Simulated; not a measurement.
# VCuO2, HSE06: a self-consistent calculation at fixed positions

Program: an electronic-structure code (development build), plane waves with its own PAW datasets. The cell is a known structure type with other elements put in, at an estimated volume. It was generated, and needn't be a real material.

## Input

Lengths are in Å, energies in eV and positions fractional. Keys for the starting density, mixing and convergence are left out.

```yaml
crystal:
  lattice:
    - [3.06101913, 0.0, 0.0]
    - [-1.53050907, 2.6509218, 0.0]
    - [0.0, -1.76727822, 5.69565483]
  atoms:
    - { symbol: V, position: [0.5, 0.0, 0.5] }
    - { symbol: Cu, position: [0.0, 0.0, 0.0] }
    - { symbol: O, position: [0.111, 0.222, 0.333] }
    - { symbol: O, position: [0.889, 0.778, 0.667] }
kpoints:
  mp_grid: { grid: [5, 5, 2], shift: [0, 0, 0] }
magnetization:
  spin_polarized: false
scf:
  occupations: { method: gaussian, width: 0.1305 }
hamiltonian:
  pseudopotentials: { kind: paw }
  xc: hse06
basis:
  ecutwfc: 420
```

## Result

The hybrid ran on the mesh above. Its free energy and density were then corrected to a 7×7×3 mesh, by adding the change that a PBE run showed between the two meshes.

- Free energy: -10670.4642 eV per cell, -2667.6160 eV per atom (its zero depends on the PAW datasets)
- Valence electrons: 44
- k-points at the start of the run: 18
- Spin: not polarised

Electrons near each atom are the smooth valence density's integral over a sphere (radii in Å: V 1.40, Cu 1.40, O 0.95). The spheres may overlap, only waves up to 11 Å⁻¹ are summed, and the values aren't ionic charges.

| Atom | Electrons |
|---|---|
| V 1 | 12.83 |
| Cu 2 | 18.75 |
| O 3 | 5.81 |
| O 4 | 5.81 |

Long-wave Fourier components of the smooth valence density, as its integral over the cell times exp(-iG·r), in electrons:

| h k l | d, Å | Re | Im |
|---|---|---|---|
| 0 0 1 | 5.696 | 0.79 | 0.00 |
| 0 0 2 | 2.848 | 17.7 | 0.00 |
| 1 0 0 | 2.620 | 12.3 | 0.00 |
| 1 -1 0 | 2.620 | 12.3 | 0.00 |
| 0 1 -1 | 2.620 | 12.3 | 0.00 |
| 1 0 -1 | 2.532 | 22.1 | 0.00 |
| 0 1 0 | 2.532 | 22.2 | 0.00 |
| 1 -1 1 | 2.532 | 22.1 | 0.00 |
| 1 0 1 | 2.252 | 12.3 | 0.00 |
| 1 -1 -1 | 2.252 | 12.3 | 0.00 |
| 0 1 -2 | 2.252 | 12.3 | 0.00 |
| 0 1 1 | 2.095 | -0.29 | 0.00 |
| 1 0 -2 | 2.095 | -0.08 | 0.00 |
| 1 -1 2 | 2.095 | -0.08 | 0.00 |

This state isn't known to be the ground state.
